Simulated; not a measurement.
# LiCl, a composed functional: a self-consistent calculation at fixed positions

Program: an electronic-structure code (development build), plane waves with its own PAW datasets. The cell is a known structure type with other elements put in, then strained and with its atoms displaced. It was generated, and needn't be a real material.

## Input

Lengths are in Å, energies in eV and positions fractional. Keys for the starting density, mixing and convergence are left out.

```yaml
crystal:
  lattice:
    - [0.004635, 2.424718, 2.385013]
    - [2.424914, 0.012607, 2.37704]
    - [2.439082, 2.430914, -0.001562]
  atoms:
    - { symbol: Li, position: [0.995762, 0.988107, 0.020472] }
    - { symbol: Cl, position: [0.472891, 0.512728, 0.475275] }
kpoints:
  mp_grid: { grid: [6, 6, 6], shift: [0.0, 0.5, 0.0] }
magnetization:
  spin_polarized: false
scf:
  occupations: { method: fermi_dirac, width: 0.0624 }
  lower_state_search: "off"
hamiltonian:
  pseudopotentials: { kind: paw }
  xc: { exchange: slater, correlation: lyp }
basis:
  ecutwfc: 420
```

## Result

- Free energy: -1230.0608 eV per cell, -615.0304 eV per atom (its zero depends on the PAW datasets)
- Energy extrapolated to zero smearing: -1230.0608 eV per cell
- Valence electrons: 10
- k-points at the start of the run: 108
- Spin: not polarised

Electrons near each atom are the smooth valence density's integral over a sphere (radii in Å: Li 1.40, Cl 1.28). The spheres may overlap, only waves up to 11 Å⁻¹ are summed, and the values aren't ionic charges.

| Atom | Electrons |
|---|---|
| Li 1 | 3.15 |
| Cl 2 | 6.27 |

Long-wave Fourier components of the smooth valence density, as its integral over the cell times exp(-iG·r), in electrons:

| h k l | d, Å | Re | Im |
|---|---|---|---|
| 0 0 1 | 2.792 | -1.34 | -0.74 |
| 1 1 1 | 2.790 | -1.26 | -0.83 |
| 1 0 0 | 2.783 | -1.30 | -0.49 |
| 0 1 0 | 2.770 | -1.32 | 0.39 |
| 0 1 1 | 2.430 | 4.05 | 0.09 |
| 1 0 1 | 2.421 | 3.89 | 0.59 |
| 1 1 0 | 2.382 | 3.91 | 0.37 |
| 1 1 2 | 1.722 | 1.99 | 0.07 |
| 1 -1 0 | 1.708 | 2.00 | 0.10 |
| 1 0 -1 | 1.704 | 2.00 | 0.22 |
| 2 1 1 | 1.700 | 1.94 | 0.27 |
| 1 2 1 | 1.698 | 1.98 | 0.17 |
| 0 1 -1 | 1.696 | 1.94 | 0.12 |
| 0 1 2 | 1.466 | 1.01 | -0.27 |

This state isn't known to be the ground state.
